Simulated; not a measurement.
# Pb4Sb4Se4, r2SCAN: a self-consistent calculation at fixed positions

Program: an electronic-structure code (development build), plane waves with its own PAW datasets. The cell is a known structure type with other elements put in, at an estimated volume. It was generated, and needn't be a real material.

## Input

Lengths are in Å, energies in eV and positions fractional. Keys for the starting density, mixing and convergence are left out.

```yaml
crystal:
  lattice:
    - [6.7011, 0.0, 0.0]
    - [0.0, 6.7011, 0.0]
    - [0.0, 0.0, 6.7011]
  atoms:
    - { symbol: Pb, position: [0.9871, 0.9871, 0.9871] }
    - { symbol: Pb, position: [0.5129, 0.0129, 0.4871] }
    - { symbol: Pb, position: [0.4871, 0.5129, 0.0129] }
    - { symbol: Pb, position: [0.0129, 0.4871, 0.5129] }
    - { symbol: Sb, position: [0.6278, 0.6278, 0.6278] }
    - { symbol: Sb, position: [0.8722, 0.3722, 0.1278] }
    - { symbol: Sb, position: [0.1278, 0.8722, 0.3722] }
    - { symbol: Sb, position: [0.3722, 0.1278, 0.8722] }
    - { symbol: Se, position: [0.3784, 0.3784, 0.3784] }
    - { symbol: Se, position: [0.1216, 0.6216, 0.8784] }
    - { symbol: Se, position: [0.8784, 0.1216, 0.6216] }
    - { symbol: Se, position: [0.6216, 0.8784, 0.1216] }
kpoints:
  mp_grid: { grid: [3, 3, 3], shift: [0.5, 0.5, 0.5] }
magnetization:
  spin_polarized: false
scf:
  occupations: { method: fermi_dirac }
  lower_state_search: "off"
hamiltonian:
  pseudopotentials: { kind: paw }
  xc: r2scan
basis:
  ecutwfc: 500
```

## Result

- Free energy: -95588.1312 eV per cell, -7965.6776 eV per atom (its zero depends on the PAW datasets)
- Energy extrapolated to zero smearing: -95588.0054 eV per cell
- Valence electrons: 180
- k-points at the start of the run: 4
- Spin: not polarised

Electrons near each atom are the smooth valence density's integral over a sphere (radii in Å: Pb 1.40, Sb 1.40, Se 1.40). The spheres may overlap, only waves up to 11 Å⁻¹ are summed, and the values aren't ionic charges.

| Atom | Electrons |
|---|---|
| Pb 1 | 12.21 |
| Pb 2 | 12.21 |
| Pb 3 | 12.21 |
| Pb 4 | 12.21 |
| Sb 5 | 13.15 |
| Sb 6 | 13.15 |
| Sb 7 | 13.15 |
| Sb 8 | 13.15 |
| Se 9 | 15.06 |
| Se 10 | 15.06 |
| Se 11 | 15.06 |
| Se 12 | 15.06 |

Long-wave Fourier components of the smooth valence density, as its integral over the cell times exp(-iG·r), in electrons:

| h k l | d, Å | Re | Im |
|---|---|---|---|
| 0 1 1 | 4.738 | 0.00 | 6.75 |
| 0 1 -1 | 4.738 | 0.00 | 6.75 |
| 1 0 1 | 4.738 | 0.00 | 6.75 |
| 1 0 -1 | 4.738 | 0.00 | -6.75 |
| 1 1 0 | 4.738 | 0.00 | 6.75 |
| 1 -1 0 | 4.738 | 0.00 | 6.75 |
| 1 1 1 | 3.869 | 3.94 | 0.82 |
| 1 1 -1 | 3.869 | 3.94 | -0.82 |
| 1 -1 1 | 3.869 | 3.94 | -0.82 |
| 1 -1 -1 | 3.869 | 3.94 | 0.82 |
| 0 0 2 | 3.351 | 33.5 | 0.00 |
| 0 2 0 | 3.351 | 33.5 | 0.00 |
| 2 0 0 | 3.351 | 33.5 | 0.00 |
| 0 1 2 | 2.997 | 0.00 | -2.09 |

This state isn't known to be the ground state.
